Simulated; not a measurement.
# Er2GeTi2, PBE: a self-consistent calculation at fixed positions

Program: an electronic-structure code (development build), plane waves with its own PAW datasets. The cell is a crystal's, with a point defect. It was generated, and needn't be a real material.

## Input

Lengths are in Å, energies in eV and positions fractional. Keys for the starting density, mixing and convergence are left out.

```yaml
crystal:
  lattice:
    - [4.02757, 0.035648, -0.007966]
    - [0.035648, 3.954937, -0.044832]
    - [-0.014977, -0.084286, 7.44298]
  atoms:
    - { symbol: Er, position: [0.312708, 0.19361, 0.654005], spin: 3.0 }
    - { symbol: Er, position: [0.744092, 0.776314, 0.366203], spin: -3.0 }
    - { symbol: Ge, position: [0.163924, 0.272943, 0.261868], spin: 0.0 }
    - { symbol: Ti, position: [0.75839, 0.290841, 0.997134], spin: 1.0 }
    - { symbol: Ti, position: [0.275235, 0.718271, 0.975687], spin: -1.0 }
kpoints:
  mp_grid: { grid: [5, 5, 3], shift: [0.5, 0.5, 0.5] }
magnetization:
  spin_polarized: true
scf:
  occupations: { method: fermi_dirac }
hamiltonian:
  pseudopotentials: { kind: paw }
  xc: pbe
basis:
  ecutwfc: 420
```

## Result

- Free energy: -33468.5439 eV per cell, -6693.7088 eV per atom (its zero depends on the PAW datasets)
- Energy extrapolated to zero smearing: -33468.3335 eV per cell
- Valence electrons: 82
- k-points at the start of the run: 38
- Spin: collinear
- Total spin moment of the cell: about -0.9 μB

Electrons near each atom are the smooth valence density's integral over a sphere (radii in Å: Er 1.40, Ge 1.40, Ti 1.40). The spheres may overlap, only waves up to 11 Å⁻¹ are summed, and the values aren't ionic charges. The spin moments are the program's own, from other spheres that don't overlap.

| Atom | Electrons | Spin moment, μB |
|---|---|---|
| Er 1 | 19.95 | 2.53 |
| Er 2 | 20.04 | -2.52 |
| Ge 3 | 13.16 | 0.01 |
| Ti 4 | 10.89 | -0.33 |
| Ti 5 | 10.82 | -0.41 |

Long-wave Fourier components of the smooth valence density, as its integral over the cell times exp(-iG·r), in electrons:

| h k l | d, Å | Re | Im |
|---|---|---|---|
| 0 0 1 | 7.441 | -4.16 | -9.62 |
| 1 0 0 | 4.027 | -2.25 | -8.21 |
| 0 1 0 | 3.954 | 2.95 | -10.1 |
| 0 0 2 | 3.721 | -1.90 | 5.53 |
| 1 0 -1 | 3.547 | -13.4 | 8.94 |
| 1 0 1 | 3.536 | 18.6 | -11.6 |
| 0 1 -1 | 3.525 | -20.9 | -4.97 |
| 0 1 1 | 3.459 | 3.94 | 2.60 |
| 1 1 0 | 2.847 | -23.1 | -3.15 |
| 1 -1 0 | 2.796 | 17.9 | 0.30 |
| 0 1 -2 | 2.741 | 22.0 | 14.6 |
| 1 0 -2 | 2.738 | 18.8 | 6.25 |
| 1 0 2 | 2.728 | -25.6 | 15.7 |
| 0 1 2 | 2.679 | -28.7 | 8.80 |

This state isn't known to be the ground state. An open f shell has many self-consistent states, and a run often ends in a higher one.
